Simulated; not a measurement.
# Nb4Pt4Si4, LDA: a self-consistent calculation at fixed positions

Program: an electronic-structure code (development build), plane waves with its own PAW datasets. The cell is a slab in vacuum. It was generated, and needn't be a real material.

## Input

Lengths are in Å, energies in eV and positions fractional. Keys for the starting density, mixing and convergence are left out.

```yaml
crystal:
  lattice:
    - [3.92381, 0.0, 0.0]
    - [0.194968, 7.471121, 0.0]
    - [0.0, 0.0, 17.378125]
  atoms:
    - { symbol: Nb, position: [0.221443, 0.151736, 0.157076] }
    - { symbol: Nb, position: [0.706198, 0.664018, 0.314702] }
    - { symbol: Nb, position: [0.230151, 0.325401, 0.347832] }
    - { symbol: Nb, position: [0.760425, 0.837895, 0.143741] }
    - { symbol: Pt, position: [0.238, 0.559679, 0.203895] }
    - { symbol: Pt, position: [0.74068, 0.051343, 0.278581] }
    - { symbol: Pt, position: [0.245786, 0.932707, 0.025322] }
    - { symbol: Pt, position: [0.76408, 0.4359, 0.093192] }
    - { symbol: Si, position: [0.253466, 0.631267, 0.060987] }
    - { symbol: Si, position: [0.73671, 0.140104, 0.050509] }
    - { symbol: Si, position: [0.228007, 0.885978, 0.255836] }
    - { symbol: Si, position: [0.72943, 0.362763, 0.228015] }
kpoints:
  mp_grid: { grid: [5, 3, 1], shift: [0.0, 0.5, 0.0] }
magnetization:
  spin_polarized: false
scf:
  occupations: { method: fermi_dirac, width: 0.0408 }
  lower_state_search: "off"
hamiltonian:
  pseudopotentials: { kind: paw }
  xc: lda
basis:
  ecutwfc: 420
```

## Result

- Free energy: -69183.6163 eV per cell, -5765.3014 eV per atom (its zero depends on the PAW datasets)
- Energy extrapolated to zero smearing: -69183.5852 eV per cell
- Valence electrons: 140
- k-points at the start of the run: 8
- Spin: not polarised

Electrons near each atom are the smooth valence density's integral over a sphere (radii in Å: Nb 1.40, Pt 1.40, Si 1.40). The spheres may overlap, only waves up to 11 Å⁻¹ are summed, and the values aren't ionic charges.

| Atom | Electrons |
|---|---|
| Nb 1 | 11.33 |
| Nb 2 | 11.14 |
| Nb 3 | 10.95 |
| Nb 4 | 11.26 |
| Pt 5 | 17.22 |
| Pt 6 | 17.23 |
| Pt 7 | 17.05 |
| Pt 8 | 17.20 |
| Si 9 | 3.55 |
| Si 10 | 3.58 |
| Si 11 | 3.92 |
| Si 12 | 3.85 |

Long-wave Fourier components of the smooth valence density, as the integral over the cell of the density times exp(-iG·r), in electrons:

| h k l | d, Å | Re | Im |
|---|---|---|---|
| 0 0 1 | 17.378 | 44.3 | -99.9 |
| 0 0 2 | 8.689 | -28.5 | -31.9 |
| 0 1 0 | 7.471 | 1.95 | 0.76 |
| 0 1 1 | 6.864 | 5.70 | 10.5 |
| 0 1 -1 | 6.864 | 8.59 | 1.64 |
| 0 0 3 | 5.793 | 9.23 | -3.90 |
| 0 1 2 | 5.665 | 11.3 | 4.78 |
| 0 1 -2 | 5.665 | 3.81 | -1.35 |
| 0 1 3 | 4.578 | 8.06 | 6.98 |
| 0 1 -3 | 4.578 | 18.4 | -6.66 |
| 0 0 4 | 4.345 | 0.08 | -22.7 |
| 1 0 0 | 3.922 | 2.45 | 0.03 |
| 1 0 1 | 3.826 | 8.67 | -6.84 |
| 1 0 -1 | 3.826 | -2.65 | -4.20 |

This state isn't known to be the ground state.
